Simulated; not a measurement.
# Ca2, PBE: a self-consistent calculation at fixed positions

Program: an electronic-structure code (development build), plane waves with its own PAW datasets. The cell is a known structure type with other elements put in, then strained and with its atoms displaced. It was generated, and needn't be a real material.

## Input

Lengths are in Å, energies in eV and positions fractional. Keys for the starting density, mixing and convergence are left out.

```yaml
crystal:
  lattice:
    - [1.698023, 2.975766, 0.014696]
    - [-1.773723, 3.019472, -0.015624]
    - [0.047458, -0.000838, 5.388644]
  atoms:
    - { symbol: Ca, position: [0.401793, 0.375864, 0.219358] }
    - { symbol: Ca, position: [0.654316, 0.727733, 0.728113] }
kpoints:
  mp_grid: { grid: [6, 6, 4], shift: [0.5, 0.0, 0.0] }
magnetization:
  spin_polarized: false
scf:
  occupations: { method: fermi_dirac, width: 0.0138 }
  lower_state_search: "off"
hamiltonian:
  pseudopotentials: { kind: paw }
  xc: pbe
basis:
  ecutwfc: 420
```

## Result

- Free energy: -3632.7690 eV per cell, -1816.3845 eV per atom (its zero depends on the PAW datasets)
- Energy extrapolated to zero smearing: -3632.7681 eV per cell
- Valence electrons: 20
- k-points at the start of the run: 72
- Spin: not polarised

Electrons near each atom are the smooth valence density's integral over a sphere (radii in Å: Ca 1.40). The spheres may overlap, only waves up to 11 Å⁻¹ are summed, and the values aren't ionic charges.

| Atom | Electrons |
|---|---|
| Ca 1 | 8.58 |
| Ca 2 | 8.58 |

Long-wave Fourier components of the smooth valence density, as its integral over the cell times exp(-iG·r), in electrons:

| h k l | d, Å | Re | Im |
|---|---|---|---|
| 0 0 1 | 5.388 | 0.44 | 0.07 |
| 0 1 0 | 3.037 | -4.69 | 1.58 |
| 1 1 0 | 2.997 | -3.07 | 1.69 |
| 1 0 0 | 2.971 | -7.52 | 1.34 |
| 0 0 2 | 2.694 | -9.54 | -3.27 |
| 0 1 -1 | 2.663 | 7.84 | -4.19 |
| 0 1 1 | 2.628 | -8.91 | 1.44 |
| 1 1 1 | 2.619 | 8.80 | -3.08 |
| 1 1 -1 | 2.619 | -7.46 | 5.87 |
| 1 0 1 | 2.618 | -7.27 | 0.08 |
| 1 0 -1 | 2.585 | 6.45 | -2.29 |
| 0 1 -2 | 2.031 | 2.93 | -2.26 |
| 1 0 2 | 2.011 | 4.83 | 0.75 |
| 1 1 2 | 2.003 | 2.67 | -0.46 |

This state isn't known to be the ground state.
